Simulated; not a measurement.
# Ag2CaN2O8, r2SCAN: a self-consistent calculation at fixed positions

Program: an electronic-structure code (development build), plane waves with its own PAW datasets. The cell is a known structure type with other elements put in, at an estimated volume. It was generated, and needn't be a real material.

## Input

Lengths are in Å, energies in eV and positions fractional. Keys for the starting density, mixing and convergence are left out.

```yaml
crystal:
  lattice:
    - [0.0, 3.62125, 0.0]
    - [3.620002, 0.0, 0.0]
    - [1.810001, 1.810625, -10.422775]
  atoms:
    - { symbol: Ag, position: [0.69085, 0.69085, 0.6183] }
    - { symbol: Ag, position: [0.30915, 0.30915, 0.3817] }
    - { symbol: Ca, position: [0.5, 0.5, 0.0] }
    - { symbol: "N", position: [0.9107, 0.9107, 0.1786] }
    - { symbol: "N", position: [0.0893, 0.0893, 0.8214] }
    - { symbol: O, position: [0.2558, 0.7558, 0.4884] }
    - { symbol: O, position: [0.7442, 0.2442, 0.5116] }
    - { symbol: O, position: [0.6449, 0.9379, 0.1242] }
    - { symbol: O, position: [0.2309, 0.9379, 0.1242] }
    - { symbol: O, position: [0.3551, 0.0621, 0.8758] }
    - { symbol: O, position: [0.7691, 0.0621, 0.8758] }
    - { symbol: O, position: [0.8498, 0.8498, 0.3004] }
    - { symbol: O, position: [0.1502, 0.1502, 0.6996] }
kpoints:
  mp_grid: { grid: [5, 5, 2], shift: [0.0, 0.0, 0.0] }
magnetization:
  spin_polarized: false
scf:
  occupations: { method: fermi_dirac, width: 0.0227 }
  lower_state_search: "off"
hamiltonian:
  pseudopotentials: { kind: paw }
  xc: r2scan
basis:
  ecutwfc: 500
```

## Result

- Free energy: -22318.4633 eV per cell, -1716.8049 eV per atom (its zero depends on the PAW datasets)
- Energy extrapolated to zero smearing: -22318.4580 eV per cell
- Valence electrons: 106
- k-points at the start of the run: 26
- Spin: not polarised

Electrons near each atom are the smooth valence density's integral over a sphere (radii in Å: Ag 1.40, Ca 1.40, N 1.02, O 0.95). The spheres may overlap, only waves up to 11 Å⁻¹ are summed, and the values aren't ionic charges.

| Atom | Electrons |
|---|---|
| Ag 1 | 18.04 |
| Ag 2 | 18.04 |
| Ca 3 | 8.71 |
| N 4 | 7.18 |
| N 5 | 7.18 |
| O 6 | 5.51 |
| O 7 | 5.51 |
| O 8 | 6.38 |
| O 9 | 6.38 |
| O 10 | 6.38 |
| O 11 | 6.38 |
| O 12 | 5.94 |
| O 13 | 5.94 |

Long-wave Fourier components of the smooth valence density, as its integral over the cell times exp(-iG·r), in electrons:

| h k l | d, Å | Re | Im |
|---|---|---|---|
| 0 0 1 | 10.423 | -12.4 | 0.00 |
| 0 0 2 | 5.211 | 7.86 | 0.00 |
| 1 0 0 | 3.568 | -10.4 | 0.00 |
| 1 0 1 | 3.568 | -10.4 | 0.00 |
| 0 1 0 | 3.567 | 13.2 | 0.00 |
| 0 1 1 | 3.567 | 13.2 | 0.00 |
| 0 0 3 | 3.474 | 2.20 | 0.00 |
| 1 0 2 | 3.211 | 7.42 | 0.00 |
| 1 0 -1 | 3.211 | 7.42 | 0.00 |
| 0 1 -1 | 3.210 | 14.6 | 0.00 |
| 0 1 2 | 3.210 | 14.6 | 0.00 |
| 1 0 3 | 2.734 | -32.7 | 0.00 |
| 1 0 -2 | 2.734 | -32.7 | 0.00 |
| 0 1 -2 | 2.733 | -37.4 | 0.00 |

This state isn't known to be the ground state.
